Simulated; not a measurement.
# W, r2SCANh: a self-consistent calculation at fixed positions

Program: an electronic-structure code (development build), plane waves with its own PAW datasets. The cell matches entry 9006490 of the Crystallography Open Database, at 1.002 times its volume per atom.

## Input

Lengths are in Å, energies in eV and positions fractional. Keys for the starting density, mixing and convergence are left out.

```yaml
crystal:
  lattice:
    - [-1.58984135, 1.58984135, 1.58984135]
    - [1.58984135, -1.58984135, 1.58984135]
    - [1.58984135, 1.58984135, -1.58984135]
  atoms:
    - { symbol: W, position: [0.0, 0.0, 0.0], spin: 1.0 }
kpoints:
  mp_grid: { grid: [5, 5, 5], shift: [0, 0, 0] }
magnetization:
  spin_polarized: true
scf:
  occupations: { method: fermi_dirac }
hamiltonian:
  pseudopotentials: { kind: paw }
  xc: r2scanh
basis:
  ecutwfc: 500
```

## Result

The hybrid ran on the mesh above. Its free energy and density were then corrected to a 8×8×8 mesh, by adding the change that an r2SCAN run showed between the two meshes.

- Free energy: -10395.6473 eV per cell, -10395.6473 eV per atom (its zero depends on the PAW datasets)
- Valence electrons: 14
- k-points at the start of the run: 10
- Spin: collinear, with every site's spin moment under 0.01 μB

Electrons near each atom are the smooth valence density's integral over a sphere (radii in Å: W 1.40). The spheres may overlap, only waves up to 11 Å⁻¹ are summed, and the values aren't ionic charges.

| Atom | Electrons |
|---|---|
| W 1 | 12.62 |

Long-wave Fourier components of the smooth valence density, as its integral over the cell times exp(-iG·r), in electrons:

| h k l | d, Å | Re | Im |
|---|---|---|---|
| 0 0 1 | 2.248 | 4.80 | 0.00 |
| 0 1 0 | 2.248 | 4.80 | 0.00 |
| 0 1 -1 | 2.248 | 4.80 | 0.00 |
| 1 0 0 | 2.248 | 4.80 | 0.00 |
| 1 0 -1 | 2.248 | 4.80 | 0.00 |
| 1 -1 0 | 2.248 | 4.80 | 0.00 |
| 1 1 -1 | 1.590 | 2.15 | 0.00 |
| 1 -1 1 | 1.590 | 2.15 | 0.00 |
| 1 -1 -1 | 1.590 | 2.15 | 0.00 |
| 0 1 1 | 1.298 | 1.04 | 0.00 |
| 0 1 -2 | 1.298 | 1.04 | 0.00 |
| 1 0 1 | 1.298 | 1.04 | 0.00 |
| 1 0 -2 | 1.298 | 1.04 | 0.00 |
| 1 -2 0 | 1.298 | 1.04 | 0.00 |

This state isn't known to be the ground state.
